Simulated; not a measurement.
# AuKCd4O8, a composed functional: a self-consistent calculation at fixed positions

Program: an electronic-structure code (development build), plane waves with its own PAW datasets. The cell is a known structure type with other elements put in, at an estimated volume. It was generated, and needn't be a real material.

## Input

Lengths are in Å, energies in eV and positions fractional. Keys for the starting density, mixing and convergence are left out.

```yaml
crystal:
  lattice:
    - [0.0, 5.585779, 0.0]
    - [5.585779, 0.0, 0.0]
    - [2.79289, 2.79289, -7.238171]
  atoms:
    - { symbol: Au, position: [0.0, 0.0, 0.0] }
    - { symbol: K, position: [0.5, 0.5, 0.0] }
    - { symbol: Cd, position: [0.6178, 0.1178, 0.7644] }
    - { symbol: Cd, position: [0.1178, 0.6178, 0.7644] }
    - { symbol: Cd, position: [0.3822, 0.8822, 0.2356] }
    - { symbol: Cd, position: [0.8822, 0.3822, 0.2356] }
    - { symbol: O, position: [0.35, 0.35, 0.3] }
    - { symbol: O, position: [0.65, 0.65, 0.7] }
    - { symbol: O, position: [0.257, 0.257, 0.486] }
    - { symbol: O, position: [0.743, 0.743, 0.514] }
    - { symbol: O, position: [0.235, 0.235, 0.0] }
    - { symbol: O, position: [0.235, 0.765, 0.0] }
    - { symbol: O, position: [0.765, 0.765, 0.0] }
    - { symbol: O, position: [0.765, 0.235, 0.0] }
kpoints:
  mp_grid: { grid: [4, 4, 3], shift: [0.0, 0.0, 0.5] }
magnetization:
  spin_polarized: false
scf:
  occupations: { method: gaussian, width: 0.0586 }
  lower_state_search: "off"
hamiltonian:
  pseudopotentials: { kind: paw }
  xc: { exchange: { b88: 0.15, pbe: 0.85 }, correlation: pbe }
basis:
  ecutwfc: 420
```

## Result

- Free energy: -52242.6403 eV per cell, -3731.6172 eV per atom (its zero depends on the PAW datasets)
- Energy extrapolated to zero smearing: -52242.6254 eV per cell
- Valence electrons: 156
- k-points at the start of the run: 17
- Spin: not polarised

Electrons near each atom are the smooth valence density's integral over a sphere (radii in Å: Au 1.40, K 1.40, Cd 1.40, O 0.95). The spheres may overlap, only waves up to 11 Å⁻¹ are summed, and the values aren't ionic charges.

| Atom | Electrons |
|---|---|
| Au 1 | 19.18 |
| K 2 | 8.79 |
| Cd 3 | 18.41 |
| Cd 4 | 18.41 |
| Cd 5 | 18.41 |
| Cd 6 | 18.41 |
| O 7 | 5.75 |
| O 8 | 5.75 |
| O 9 | 5.66 |
| O 10 | 5.66 |
| O 11 | 5.69 |
| O 12 | 5.69 |
| O 13 | 5.69 |
| O 14 | 5.69 |

Long-wave Fourier components of the smooth valence density, as its integral over the cell times exp(-iG·r), in electrons:

| h k l | d, Å | Re | Im |
|---|---|---|---|
| 0 0 1 | 7.238 | 40.1 | 0.00 |
| 0 1 0 | 5.211 | 3.71 | 0.00 |
| 0 1 1 | 5.211 | 3.71 | 0.00 |
| 1 0 0 | 5.211 | 3.71 | 0.00 |
| 1 0 1 | 5.211 | 3.71 | 0.00 |
| 1 1 1 | 3.950 | -21.6 | 0.00 |
| 1 -1 0 | 3.950 | -21.6 | 0.00 |
| 0 1 2 | 3.652 | 19.5 | 0.00 |
| 0 1 -1 | 3.652 | 19.5 | 0.00 |
| 1 0 2 | 3.652 | 19.5 | 0.00 |
| 1 0 -1 | 3.652 | 19.5 | 0.00 |
| 0 0 2 | 3.619 | -17.9 | 0.00 |
| 1 1 0 | 3.467 | 1.28 | 0.00 |
| 1 1 2 | 3.467 | 1.28 | 0.00 |

This state isn't known to be the ground state.
